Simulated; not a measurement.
# Te2Sm2, r2SCAN: a self-consistent calculation at fixed positions

Program: an electronic-structure code (development build), plane waves with its own PAW datasets. The cell matches entry 1541182 of the Crystallography Open Database, at 1.042 times its volume per atom.

## Input

Lengths are in Å, energies in eV and positions fractional. Keys for the starting density, mixing and convergence are left out.

```yaml
crystal:
  lattice:
    - [0.0, 3.34024439, 3.34024439]
    - [6.68048877, 0.0, 6.68048877]
    - [3.34024439, 3.34024439, 0.0]
  atoms:
    - { symbol: Te, position: [0.5, 0.25, 0.5] }
    - { symbol: Te, position: [0.5, 0.75, 0.5] }
    - { symbol: Sm, position: [0.0, 0.0, 0.0] }
    - { symbol: Sm, position: [0.0, 0.5, 0.0] }
kpoints:
  mp_grid: { grid: [5, 3, 5], shift: [0.0, 0.5, 0.0] }
magnetization:
  spin_polarized: true
scf:
  occupations: { method: methfessel_paxton, width: 0.0474 }
hamiltonian:
  pseudopotentials: { kind: paw }
  xc: r2scan
basis:
  ecutwfc: 500
```

## Result

- Free energy: -30513.8211 eV per cell, -7628.4553 eV per atom (its zero depends on the PAW datasets)
- Energy extrapolated to zero smearing: -30513.8214 eV per cell
- Valence electrons: 64
- k-points at the start of the run: 38 (the crystal's symmetry wasn't imposed)
- Spin: collinear
- Total spin moment of the cell: about 12.0 μB

Electrons near each atom are the smooth valence density's integral over a sphere (radii in Å: Te 1.40, Sm 1.40). The spheres may overlap, only waves up to 11 Å⁻¹ are summed, and the values aren't ionic charges. The spin moments are the program's own, from other spheres that don't overlap.

| Atom | Electrons | Spin moment, μB |
|---|---|---|
| Te 1 | 14.22 | -0.07 |
| Te 2 | 14.22 | -0.07 |
| Sm 3 | 13.70 | 5.87 |
| Sm 4 | 13.70 | 5.87 |

Long-wave Fourier components of the smooth valence density, as its integral over the cell times exp(-iG·r), in electrons:

| h k l | d, Å | Re | Im |
|---|---|---|---|
| 1 0 0 | 3.857 | -1.48 | 0.00 |
| 0 0 1 | 3.857 | -1.48 | 0.00 |
| 1 2 1 | 3.857 | -1.48 | 0.00 |
| 0 2 0 | 3.857 | -1.48 | 0.00 |
| 1 0 1 | 3.340 | 39.9 | 0.00 |
| 0 2 1 | 3.340 | 39.9 | 0.00 |
| 1 2 0 | 3.340 | 39.9 | 0.00 |
| 1 2 2 | 2.362 | 28.2 | 0.00 |
| 2 2 1 | 2.362 | 28.2 | 0.00 |
| 1 0 -1 | 2.362 | 28.2 | 0.00 |
| 1 -2 0 | 2.362 | 28.2 | 0.00 |
| 0 2 -1 | 2.362 | 28.2 | 0.00 |
| 1 4 1 | 2.362 | 28.2 | 0.00 |
| 2 2 2 | 2.014 | -1.16 | 0.00 |

This state isn't known to be the ground state. An open f shell has many self-consistent states, and a run often ends in a higher one.
